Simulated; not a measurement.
# SbV2Li3O6, RPBE: a self-consistent calculation at fixed positions

Program: an electronic-structure code (development build), plane waves with its own PAW datasets. The cell is a known structure type with other elements put in, at an estimated volume. It was generated, and needn't be a real material.

## Input

Lengths are in Å, energies in eV and positions fractional. Keys for the starting density, mixing and convergence are left out.

```yaml
crystal:
  lattice:
    - [2.59644157, 4.48551017, 0.0]
    - [2.59644157, -4.48551017, 0.0]
    - [1.75739873, 0.0, -5.10809309]
  atoms:
    - { symbol: Sb, position: [0.0, 0.0, 0.0] }
    - { symbol: V, position: [0.6664, 0.3336, 0.0], spin: -1.4 }
    - { symbol: V, position: [0.3336, 0.6664, 0.0], spin: 1.4 }
    - { symbol: Li, position: [0.5, 0.5, 0.5] }
    - { symbol: Li, position: [0.8328, 0.1672, 0.5] }
    - { symbol: Li, position: [0.1672, 0.8328, 0.5] }
    - { symbol: O, position: [0.6316, 0.943, 0.2094] }
    - { symbol: O, position: [0.057, 0.3684, 0.7906] }
    - { symbol: O, position: [0.3684, 0.057, 0.7906] }
    - { symbol: O, position: [0.943, 0.6316, 0.2094] }
    - { symbol: O, position: [0.7579, 0.7579, 0.8039] }
    - { symbol: O, position: [0.2421, 0.2421, 0.1961] }
kpoints:
  mp_grid: { grid: [4, 4, 4], shift: [0.0, 0.0, 0.5] }
magnetization:
  spin_polarized: true
scf:
  occupations: { method: fermi_dirac }
  lower_state_search: "off"
hamiltonian:
  pseudopotentials: { kind: paw }
  xc: rpbe
total_charge: 1
basis:
  ecutwfc: 420
```

## Result

- Free energy: -16374.5632 eV per cell, -1364.5469 eV per atom (its zero depends on the PAW datasets)
- Valence electrons: 85
- Spin: collinear
- Total spin moment of the cell: about 0.0 μB

Electrons near each atom are the smooth valence density's integral over a sphere (radii in Å: Sb 1.40, V 1.40, Li 1.40, O 0.95). The spheres may overlap, only waves up to 11 Å⁻¹ are summed, and the values aren't ionic charges. The spin moments are the program's own, from other spheres that don't overlap.

| Atom | Electrons | Spin moment, μB |
|---|---|---|
| Sb 1 | 14.81 | 0.00 |
| V 2 | 12.55 | -1.69 |
| V 3 | 12.55 | 1.69 |
| Li 4 | 2.70 | 0.00 |
| Li 5 | 2.77 | 0.00 |
| Li 6 | 2.77 | 0.00 |
| O 7 | 5.80 | 0.00 |
| O 8 | 5.80 | 0.00 |
| O 9 | 5.80 | 0.00 |
| O 10 | 5.80 | 0.00 |
| O 11 | 5.82 | 0.00 |
| O 12 | 5.82 | 0.00 |

Long-wave Fourier components of the smooth valence density, as its integral over the cell times exp(-iG·r), in electrons:

| h k l | d, Å | Re | Im |
|---|---|---|---|
| 0 0 1 | 5.108 | 35.6 | 0.00 |
| 1 -1 0 | 4.486 | 3.59 | 0.00 |
| 0 1 0 | 4.307 | 4.10 | 0.00 |
| 1 0 0 | 4.307 | 4.10 | 0.00 |
| 0 1 1 | 3.884 | 2.66 | 0.00 |
| 1 0 1 | 3.884 | 2.66 | 0.00 |
| 1 -1 1 | 3.370 | 1.98 | 0.00 |
| 1 -1 -1 | 3.370 | 1.98 | 0.00 |
| 0 1 -1 | 2.909 | 0.09 | 0.00 |
| 1 0 -1 | 2.909 | 0.09 | 0.00 |
| 1 1 1 | 2.562 | 17.3 | 0.00 |
| 0 0 2 | 2.554 | 7.26 | 0.00 |
| 1 -2 0 | 2.554 | 14.0 | 0.00 |
| 2 -1 0 | 2.554 | 14.0 | 0.00 |

This state isn't known to be the ground state.
